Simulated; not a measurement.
# Mn2Sn2Co2, r2SCAN: a self-consistent calculation at fixed positions

Program: an electronic-structure code (development build), plane waves with its own PAW datasets. The cell is a known structure type with other elements put in, at an estimated volume. It was generated, and needn't be a real material.

## Input

Lengths are in Å, energies in eV and positions fractional. Keys for the starting density, mixing and convergence are left out.

```yaml
crystal:
  lattice:
    - [4.065494, 0.0, 0.0]
    - [0.0, 4.065494, 0.0]
    - [0.0, 0.0, 6.806348]
  atoms:
    - { symbol: Mn, position: [0.0, 0.0, 0.0] }
    - { symbol: Mn, position: [0.5, 0.5, 0.0] }
    - { symbol: Sn, position: [0.0, 0.5, 0.737] }
    - { symbol: Sn, position: [0.5, 0.0, 0.263] }
    - { symbol: Co, position: [0.0, 0.5, 0.168] }
    - { symbol: Co, position: [0.5, 0.0, 0.832] }
kpoints:
  mp_grid: { grid: [5, 5, 3], shift: [0.5, 0.5, 0.5] }
magnetization:
  spin_polarized: false
scf:
  occupations: { method: methfessel_paxton, width: 0.0138 }
  lower_state_search: "off"
hamiltonian:
  pseudopotentials: { kind: paw }
  xc: r2scan
basis:
  ecutwfc: 500
```

## Result

- Free energy: -30143.3297 eV per cell, -5023.8883 eV per atom (its zero depends on the PAW datasets)
- Energy extrapolated to zero smearing: -30143.3298 eV per cell
- Valence electrons: 92
- k-points at the start of the run: 12
- Spin: not polarised

Electrons near each atom are the smooth valence density's integral over a sphere (radii in Å: Mn 1.40, Sn 1.40, Co 1.39). The spheres may overlap, only waves up to 11 Å⁻¹ are summed, and the values aren't ionic charges.

| Atom | Electrons |
|---|---|
| Mn 1 | 14.92 |
| Mn 2 | 14.92 |
| Sn 3 | 12.24 |
| Sn 4 | 12.24 |
| Co 5 | 16.83 |
| Co 6 | 16.83 |

Long-wave Fourier components of the smooth valence density, as its integral over the cell times exp(-iG·r), in electrons:

| h k l | d, Å | Re | Im |
|---|---|---|---|
| 0 0 1 | 6.806 | 41.3 | 0.00 |
| 0 1 1 | 3.490 | 0.00 | 5.21 |
| 0 1 -1 | 3.490 | 0.00 | -5.21 |
| 1 0 1 | 3.490 | 0.00 | -5.21 |
| 1 0 -1 | 3.490 | 0.00 | 5.21 |
| 0 0 2 | 3.403 | -8.99 | 0.00 |
| 1 1 0 | 2.875 | -19.9 | 0.00 |
| 1 -1 0 | 2.875 | -19.9 | 0.00 |
| 1 1 1 | 2.648 | 8.61 | 0.00 |
| 1 1 -1 | 2.648 | 8.61 | 0.00 |
| 1 -1 1 | 2.648 | 8.61 | 0.00 |
| 1 -1 -1 | 2.648 | 8.61 | 0.00 |
| 0 1 2 | 2.610 | 0.00 | 22.4 |
| 0 1 -2 | 2.610 | 0.00 | -22.4 |

This state isn't known to be the ground state.
